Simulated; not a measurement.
# OsCl2O2, HSE06: a self-consistent calculation at fixed positions

Program: an electronic-structure code (development build), plane waves with its own PAW datasets. The system is an isolated atom, molecule or cluster in a periodic box.

## Input

Lengths are in Å, energies in eV and positions fractional. Keys for the starting density, mixing and convergence are left out.

```yaml
crystal:
  lattice:
    - [13.781063, 0.0, 0.0]
    - [0.0, 13.781063, 0.0]
    - [0.0, 0.0, 13.781063]
  atoms:
    - { symbol: Os, position: [0.5, 0.5, 0.5], spin: 2 }
    - { symbol: Cl, position: [0.593761323, 0.593761323, 0.593761323] }
    - { symbol: Cl, position: [0.593761323, 0.406238677, 0.406238677] }
    - { symbol: O, position: [0.419025275, 0.580974725, 0.419025275] }
    - { symbol: O, position: [0.419025275, 0.419025275, 0.580974725] }
kpoints:
  mp_grid: { grid: [1, 1, 1], shift: [0, 0, 0] }
magnetization:
  spin_polarized: true
scf:
  occupations: { method: fermi_dirac }
hamiltonian:
  pseudopotentials: { kind: paw }
  xc: hse06
basis:
  ecutwfc: 420
```

## Result

- Free energy: -14675.4927 eV per cell, -2935.0985 eV per atom (its zero depends on the PAW datasets)
- Energy extrapolated to zero smearing: -14675.4927 eV per cell
- Valence electrons: 42
- k-points at the start of the run: 1
- Spin: collinear
- Total spin moment of the cell: about 2.0 μB

Electrons near each atom are the smooth valence density's integral over a sphere (radii in Å: Os 1.40, Cl 1.28, O 0.95). The spheres may overlap, only waves up to 11 Å⁻¹ are summed, and the values aren't ionic charges. The spin moments are the program's own, from other spheres that don't overlap.

| Atom | Electrons | Spin moment, μB |
|---|---|---|
| Os 1 | 14.83 | 0.59 |
| Cl 2 | 6.22 | 0.05 |
| Cl 3 | 6.22 | 0.05 |
| O 4 | 5.41 | 0.45 |
| O 5 | 5.41 | 0.45 |

Long-wave Fourier components of the smooth valence density, as its integral over the cell times exp(-iG·r), in electrons:

| h k l | d, Å | Re | Im |
|---|---|---|---|
| 0 0 1 | 13.781 | -37.0 | 0.00 |
| 0 1 0 | 13.781 | -37.0 | 0.00 |
| 1 0 0 | 13.781 | -37.0 | 1.57 |
| 0 1 1 | 9.745 | 31.7 | 0.00 |
| 0 1 -1 | 9.745 | 34.0 | 0.00 |
| 1 0 1 | 9.745 | 32.8 | -0.96 |
| 1 0 -1 | 9.745 | 32.8 | -0.96 |
| 1 1 0 | 9.745 | 32.8 | -0.96 |
| 1 -1 0 | 9.745 | 32.8 | -0.96 |
| 1 1 1 | 7.957 | -28.5 | -3.01 |
| 1 1 -1 | 7.957 | -30.0 | 4.01 |
| 1 -1 1 | 7.957 | -30.0 | 4.01 |
| 1 -1 -1 | 7.957 | -28.5 | -3.01 |
| 0 0 2 | 6.891 | 24.5 | 0.00 |

This state isn't known to be the ground state.
